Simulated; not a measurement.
# Ir3Be3Sn3, a composed functional: a self-consistent calculation at fixed positions

Program: an electronic-structure code (development build), plane waves with its own PAW datasets. The cell is a known structure type with other elements put in, then strained and with its atoms displaced. It was generated, and needn't be a real material.

## Input

Lengths are in Å, energies in eV and positions fractional. Keys for the starting density, mixing and convergence are left out.

```yaml
crystal:
  lattice:
    - [6.682946, 0.136939, 0.010787]
    - [-3.22288, 5.662908, -0.099635]
    - [0.005395, -0.054425, 3.407702]
  atoms:
    - { symbol: Ir, position: [0.994325, 0.990264, 0.492377] }
    - { symbol: Be, position: [0.595351, 0.985753, 0.498056] }
    - { symbol: Be, position: [0.406953, 0.39758, 0.517722] }
    - { symbol: Be, position: [0.006565, 0.610523, 0.497671] }
    - { symbol: Sn, position: [0.267086, 0.991146, 0.983675] }
    - { symbol: Sn, position: [0.745875, 0.740183, 0.008428] }
    - { symbol: Sn, position: [0.011016, 0.271931, 0.972787] }
    - { symbol: Ir, position: [0.332347, 0.662644, 0.987995] }
    - { symbol: Ir, position: [0.669942, 0.338317, 0.994962] }
kpoints:
  mp_grid: { grid: [3, 3, 5], shift: [0.0, 0.5, 0.0] }
magnetization:
  spin_polarized: false
scf:
  occupations: { method: fermi_dirac, width: 0.1136 }
  lower_state_search: "off"
hamiltonian:
  pseudopotentials: { kind: paw }
  xc: { exchange: rpw86, correlation: lyp }
basis:
  ecutwfc: 420
```

## Result

- Free energy: -54480.0600 eV per cell, -6053.3400 eV per atom (its zero depends on the PAW datasets)
- Energy extrapolated to zero smearing: -54480.0055 eV per cell
- Valence electrons: 99
- k-points at the start of the run: 23
- Spin: not polarised

Electrons near each atom are the smooth valence density's integral over a sphere (radii in Å: Ir 1.40, Be 1.31, Sn 1.40). The spheres may overlap, only waves up to 11 Å⁻¹ are summed, and the values aren't ionic charges.

| Atom | Electrons |
|---|---|
| Ir 1 | 16.90 |
| Be 2 | 1.78 |
| Be 3 | 1.79 |
| Be 4 | 1.86 |
| Sn 5 | 12.95 |
| Sn 6 | 13.07 |
| Sn 7 | 12.97 |
| Ir 8 | 16.32 |
| Ir 9 | 16.22 |

Long-wave Fourier components of the smooth valence density, as its integral over the cell times exp(-iG·r), in electrons:

| h k l | d, Å | Re | Im |
|---|---|---|---|
| 1 0 0 | 5.875 | 9.61 | -0.16 |
| 0 1 0 | 5.726 | 7.82 | 1.87 |
| 1 -1 0 | 5.668 | 8.55 | -0.65 |
| 0 0 1 | 3.406 | 35.7 | 2.74 |
| 1 1 0 | 3.374 | 21.2 | -16.1 |
| 2 -1 0 | 3.339 | 23.6 | 18.6 |
| 1 -2 0 | 3.257 | 20.2 | -18.3 |
| 0 1 -1 | 2.970 | -15.0 | 0.36 |
| 1 0 -1 | 2.964 | -14.1 | -0.98 |
| 1 -1 1 | 2.945 | -13.9 | -1.54 |
| 2 0 0 | 2.938 | -7.45 | 0.99 |
| 1 0 1 | 2.930 | -10.4 | -0.51 |
| 1 -1 -1 | 2.895 | -11.8 | 1.56 |
| 0 1 1 | 2.886 | -11.7 | -0.48 |

This state isn't known to be the ground state.
